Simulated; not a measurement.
# Cd2CaTe2, PBE: a self-consistent calculation at fixed positions

Program: an electronic-structure code (development build), plane waves with its own PAW datasets. The cell is a known structure type with other elements put in, at an estimated volume. It was generated, and needn't be a real material.

## Input

Lengths are in Å, energies in eV and positions fractional. Keys for the starting density, mixing and convergence are left out.

```yaml
crystal:
  lattice:
    - [2.322911, 4.023399, 0.0]
    - [-2.322911, 4.023399, 0.0]
    - [0.0, 0.0, 7.63731]
  atoms:
    - { symbol: Cd, position: [0.3333, 0.3334, 0.6369] }
    - { symbol: Cd, position: [0.6667, 0.6666, 0.3631] }
    - { symbol: Ca, position: [0.0, 0.0, 0.0] }
    - { symbol: Te, position: [0.3333, 0.3334, 0.2405] }
    - { symbol: Te, position: [0.6667, 0.6666, 0.7595] }
kpoints:
  mp_grid: { grid: [5, 5, 3], shift: [0.0, 0.0, 0.5] }
magnetization:
  spin_polarized: false
scf:
  occupations: { method: fermi_dirac }
  lower_state_search: "off"
hamiltonian:
  pseudopotentials: { kind: paw }
  xc: pbe
basis:
  ecutwfc: 420
```

## Result

- Free energy: -32287.3476 eV per cell, -6457.4695 eV per atom (its zero depends on the PAW datasets)
- Energy extrapolated to zero smearing: -32287.2782 eV per cell
- Valence electrons: 82
- k-points at the start of the run: 24
- Spin: not polarised

Electrons near each atom are the smooth valence density's integral over a sphere (radii in Å: Cd 1.40, Ca 1.40, Te 1.40). The spheres may overlap, only waves up to 11 Å⁻¹ are summed, and the values aren't ionic charges.

| Atom | Electrons |
|---|---|
| Cd 1 | 18.78 |
| Cd 2 | 18.78 |
| Ca 3 | 8.41 |
| Te 4 | 14.20 |
| Te 5 | 14.20 |

Long-wave Fourier components of the smooth valence density, as its integral over the cell times exp(-iG·r), in electrons:

| h k l | d, Å | Re | Im |
|---|---|---|---|
| 0 0 1 | 7.637 | -13.7 | 0.00 |
| 0 1 0 | 4.023 | -20.6 | 0.00 |
| 1 0 0 | 4.023 | -20.5 | 0.00 |
| 1 1 0 | 4.023 | -20.5 | 0.00 |
| 0 0 2 | 3.819 | -20.3 | 0.00 |
| 0 1 1 | 3.560 | 16.4 | 0.00 |
| 0 1 -1 | 3.560 | 14.4 | 0.00 |
| 1 0 1 | 3.560 | 16.3 | 0.00 |
| 1 0 -1 | 3.560 | 14.4 | 0.00 |
| 1 1 1 | 3.560 | 14.4 | 0.00 |
| 1 1 -1 | 3.560 | 16.3 | 0.00 |
| 0 1 2 | 2.770 | -7.80 | 0.00 |
| 0 1 -2 | 2.770 | 39.3 | 0.00 |
| 1 0 2 | 2.770 | -7.81 | 0.00 |

This state isn't known to be the ground state.
